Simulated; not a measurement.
# Ag2P2S6, PBE: a self-consistent calculation at fixed positions

Program: an electronic-structure code (development build), plane waves with its own PAW datasets. The cell is a known structure type with other elements put in, at an estimated volume. It was generated, and needn't be a real material.

## Input

Lengths are in Å, energies in eV and positions fractional. Keys for the starting density, mixing and convergence are left out.

```yaml
crystal:
  lattice:
    - [3.102494, 5.373675, 0.0]
    - [-3.102494, 5.373675, 0.0]
    - [-3.102494, 1.791222, 6.476825]
  atoms:
    - { symbol: Ag, position: [0.3291, 0.3418, 0.9873] }
    - { symbol: Ag, position: [0.67128, 0.65744, 0.01394] }
    - { symbol: P, position: [0.0567, 0.8866, 0.17] }
    - { symbol: P, position: [0.9424, 0.1152, 0.8271] }
    - { symbol: S, position: [0.7651, 0.1362, 0.2603] }
    - { symbol: S, position: [0.0987, 0.5048, 0.2603] }
    - { symbol: S, position: [0.3965, 0.8384, 0.2603] }
    - { symbol: S, position: [0.2303, 0.8648, 0.7413] }
    - { symbol: S, position: [0.9049, 0.489, 0.7413] }
    - { symbol: S, position: [0.6061, 0.1636, 0.7413] }
kpoints:
  mp_grid: { grid: [4, 4, 3], shift: [0.0, 0.0, 0.0] }
magnetization:
  spin_polarized: false
scf:
  occupations: { method: fermi_dirac }
  lower_state_search: "off"
hamiltonian:
  pseudopotentials: { kind: paw }
  xc: pbe
basis:
  ecutwfc: 420
```

## Result

- Free energy: -22105.9841 eV per cell, -2210.5984 eV per atom (its zero depends on the PAW datasets)
- Energy extrapolated to zero smearing: -22105.8717 eV per cell
- Valence electrons: 84
- k-points at the start of the run: 26
- Spin: not polarised

Electrons near each atom are the smooth valence density's integral over a sphere (radii in Å: Ag 1.40, P 1.39, S 1.32). The spheres may overlap, only waves up to 11 Å⁻¹ are summed, and the values aren't ionic charges.

| Atom | Electrons |
|---|---|
| Ag 1 | 17.93 |
| Ag 2 | 17.92 |
| P 3 | 5.46 |
| P 4 | 5.61 |
| S 5 | 5.35 |
| S 6 | 5.35 |
| S 7 | 5.35 |
| S 8 | 5.39 |
| S 9 | 5.39 |
| S 10 | 5.39 |

Long-wave Fourier components of the smooth valence density, as the integral over the cell of the density times exp(-iG·r), in electrons:

| h k l | d, Å | Re | Im |
|---|---|---|---|
| 0 0 1 | 6.477 | 36.1 | -0.09 |
| 0 1 1 | 5.179 | -7.85 | 0.04 |
| 1 0 0 | 5.179 | -7.86 | 0.03 |
| 1 1 0 | 5.179 | -7.86 | -0.03 |
| 0 1 0 | 4.702 | -11.0 | -0.28 |
| 1 0 -1 | 4.702 | -11.0 | -0.29 |
| 1 1 1 | 4.702 | -11.0 | 0.29 |
| 1 1 -1 | 3.603 | -12.0 | -0.26 |
| 0 1 2 | 3.603 | -12.0 | 0.26 |
| 1 0 1 | 3.603 | -12.0 | 0.26 |
| 0 0 2 | 3.238 | 6.92 | -0.07 |
| 0 1 -1 | 3.149 | -17.8 | -0.09 |
| 1 0 -2 | 3.149 | -17.8 | -0.09 |
| 1 1 2 | 3.149 | -17.8 | 0.09 |

This state isn't known to be the ground state.
